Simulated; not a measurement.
# Ba2CuWO6, r2SCAN +U: a self-consistent calculation at fixed positions

Program: an electronic-structure code (development build), plane waves with its own PAW datasets. The cell is a slab in vacuum. It was generated, and needn't be a real material.

## Input

Lengths are in Å, energies in eV and positions fractional. Keys for the starting density, mixing and convergence are left out.

```yaml
crystal:
  lattice:
    - [5.515401, 0.0, 0.0]
    - [0.002206, -5.415257, 0.0]
    - [0.0, 0.0, 14.587462]
  atoms:
    - { symbol: Ba, position: [0.247638, 0.754401, 0.001314], spin: 0.6 }
    - { symbol: Ba, position: [0.777009, 0.244692, 0.015316], spin: 0.6 }
    - { symbol: Cu, position: [0.27068, 0.27141, 0.158293], spin: 0.0 }
    - { symbol: W, position: [0.762581, 0.761095, 0.147149], spin: 0.21 }
    - { symbol: O, position: [0.547761, 0.499103, 0.156116], spin: 0.6 }
    - { symbol: O, position: [0.028447, 0.546965, 0.147982], spin: 0.6 }
    - { symbol: O, position: [0.006128, 0.031543, 0.147265], spin: 0.6 }
    - { symbol: O, position: [0.51552, 0.002263, 0.148778], spin: 0.6 }
    - { symbol: O, position: [0.767463, 0.761637, 0.275691], spin: 0.6 }
    - { symbol: O, position: [0.751715, 0.77727, 0.025036], spin: 0.6 }
kpoints:
  mp_grid: { grid: [3, 4, 1], shift: [0.5, 0.5, 0.0] }
magnetization:
  spin_polarized: true
scf:
  occupations: { method: fermi_dirac }
  lower_state_search: "off"
hamiltonian:
  pseudopotentials: { kind: paw }
  xc: r2scan
  hubbard:
    projectors: all-electron-ortho-atomic
    sites: [{ species: W, l: d, u_eff: 3.86 }]
basis:
  ecutwfc: 500
```

## Result

- Free energy: -32365.0778 eV per cell, -3236.5078 eV per atom (its zero depends on the PAW datasets)
- Valence electrons: 89
- Spin: collinear
- Total spin moment of the cell: about 2.5 μB

Electrons near each atom are the smooth valence density's integral over a sphere (radii in Å: Ba 1.40, Cu 1.40, W 1.40, O 0.95). The spheres may overlap, only waves up to 11 Å⁻¹ are summed, and the values aren't ionic charges. The spin moments are the program's own, from other spheres that don't overlap.

| Atom | Electrons | Spin moment, μB |
|---|---|---|
| Ba 1 | 7.35 | 0.04 |
| Ba 2 | 7.42 | 0.03 |
| Cu 3 | 18.72 | 0.68 |
| W 4 | 14.01 | -0.04 |
| O 5 | 5.77 | 0.16 |
| O 6 | 5.78 | 0.09 |
| O 7 | 5.72 | 0.16 |
| O 8 | 5.76 | 0.10 |
| O 9 | 5.52 | 0.62 |
| O 10 | 5.91 | 0.00 |

Eigenvalues of the Hubbard occupation matrices (spin up; spin down):

- W 4 5d: 0.31 0.34 0.34 0.38 0.39; 0.36 0.38 0.38 0.39 0.40

Long-wave Fourier components of the smooth valence density, as its integral over the cell times exp(-iG·r), in electrons:

| h k l | d, Å | Re | Im |
|---|---|---|---|
| 0 0 1 | 14.588 | 55.8 | -53.9 |
| 0 0 2 | 7.294 | -1.88 | -51.8 |
| 1 0 0 | 5.515 | 0.77 | 6.02 |
| 0 1 0 | 5.415 | 0.43 | 5.34 |
| 1 0 1 | 5.159 | 2.93 | 2.68 |
| 1 0 -1 | 5.159 | -1.23 | 1.75 |
| 0 1 1 | 5.077 | 1.30 | 2.63 |
| 0 1 -1 | 5.077 | 0.32 | 1.12 |
| 0 0 3 | 4.862 | -27.1 | -13.0 |
| 1 0 2 | 4.399 | -1.97 | 4.28 |
| 1 0 -2 | 4.399 | 5.45 | 2.76 |
| 0 1 2 | 4.348 | -4.16 | 4.74 |
| 0 1 -2 | 4.348 | 8.19 | 3.09 |
| 1 1 0 | 3.865 | -24.1 | 6.77 |

This state isn't known to be the ground state.
